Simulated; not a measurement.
# Na2F4H2Si2DyRh3, r2SCAN +U: a self-consistent calculation at fixed positions

Program: an electronic-structure code (development build), plane waves with its own PAW datasets. The cell is a stack of two films. It was generated, and needn't be a real material.

## Input

Lengths are in Å, energies in eV and positions fractional. Keys for the starting density, mixing and convergence are left out.

```yaml
crystal:
  lattice:
    - [3.50241, -0.026633, -0.002274]
    - [0.040229, -5.448483, 0.141325]
    - [-0.0067, -0.275689, 10.4487]
  atoms:
    - { symbol: Na, position: [0.297587, 0.024443, 0.134339] }
    - { symbol: Na, position: [0.745982, 0.258196, 0.393106] }
    - { symbol: F, position: [0.75445, 0.306372, 0.161615] }
    - { symbol: F, position: [0.261949, 0.559338, 0.435957] }
    - { symbol: F, position: [0.769878, 0.730841, 0.091086] }
    - { symbol: F, position: [0.273509, 0.982114, 0.328006] }
    - { symbol: H, position: [0.752453, 0.537285, 0.129804] }
    - { symbol: H, position: [0.270795, 0.74808, 0.38847] }
    - { symbol: Si, position: [0.59184, 0.201685, 0.605173] }
    - { symbol: Si, position: [0.622602, 0.716053, 0.76581] }
    - { symbol: Dy, position: [0.564224, 0.223626, 0.923376] }
    - { symbol: Rh, position: [0.110021, 0.47992, 0.690054] }
    - { symbol: Rh, position: [0.035945, 0.000659, 0.670749] }
    - { symbol: Rh, position: [0.090961, 0.730779, 0.922135] }
kpoints:
  mp_grid: { grid: [5, 4, 2], shift: [0.0, 0.5, 0.5] }
magnetization:
  spin_polarized: false
scf:
  occupations: { method: fermi_dirac }
hamiltonian:
  pseudopotentials: { kind: paw }
  xc: r2scan
  hubbard:
    projectors: all-electron-ortho-atomic
    sites:
      - { species: Dy, l: f, u: 4.58, j: 0.86 }
      - { species: Rh, l: d, u: 4.23, j: 0.46 }
basis:
  ecutwfc: 500
```

## Result

- Free energy: -37382.2749 eV per cell, -2670.1625 eV per atom (its zero depends on the PAW datasets)
- Energy extrapolated to zero smearing: -37382.1876 eV per cell
- Valence electrons: 127
- k-points at the start of the run: 20
- Spin: not polarised

Electrons near each atom are the smooth valence density's integral over a sphere (radii in Å: Na 1.40, F 0.96, H 0.66, Si 1.40, Dy 1.40, Rh 1.40). The spheres may overlap, only waves up to 11 Å⁻¹ are summed, and the values aren't ionic charges.

| Atom | Electrons |
|---|---|
| Na 1 | 8.60 |
| Na 2 | 8.42 |
| F 3 | 6.75 |
| F 4 | 6.76 |
| F 5 | 6.82 |
| F 6 | 6.75 |
| H 7 | 0.79 |
| H 8 | 0.72 |
| Si 9 | 4.25 |
| Si 10 | 3.95 |
| Dy 11 | 17.85 |
| Rh 12 | 16.64 |
| Rh 13 | 16.92 |
| Rh 14 | 16.54 |

Eigenvalues of the Hubbard occupation matrices (for one spin):

- Dy 11 4f: 0.00 0.00 0.84 1.00 1.00 1.00 1.00
- Rh 12 4d: 0.79 0.82 0.86 0.91 0.92
- Rh 13 4d: 0.80 0.84 0.86 0.90 0.94
- Rh 14 4d: 0.75 0.86 0.90 0.91 0.93

Long-wave Fourier components of the smooth valence density, as its integral over the cell times exp(-iG·r), in electrons:

| h k l | d, Å | Re | Im |
|---|---|---|---|
| 0 0 1 | 10.438 | 13.6 | 20.5 |
| 0 1 0 | 5.442 | 5.52 | -8.58 |
| 0 0 2 | 5.219 | -1.28 | 0.01 |
| 0 1 1 | 4.933 | 0.52 | -0.81 |
| 0 1 -1 | 4.726 | 7.78 | 11.7 |
| 0 1 2 | 3.869 | -2.38 | -2.63 |
| 0 1 -2 | 3.672 | -6.13 | 8.09 |
| 1 0 0 | 3.502 | 13.5 | -9.36 |
| 0 0 3 | 3.479 | 20.2 | -2.51 |
| 1 0 -1 | 3.322 | -18.3 | -8.56 |
| 1 0 1 | 3.318 | -1.65 | 26.9 |
| 0 1 3 | 3.004 | 9.01 | 7.95 |
| 1 1 0 | 2.965 | 14.7 | 16.0 |
| 1 -1 0 | 2.925 | -21.0 | -23.7 |

This state isn't known to be the ground state.
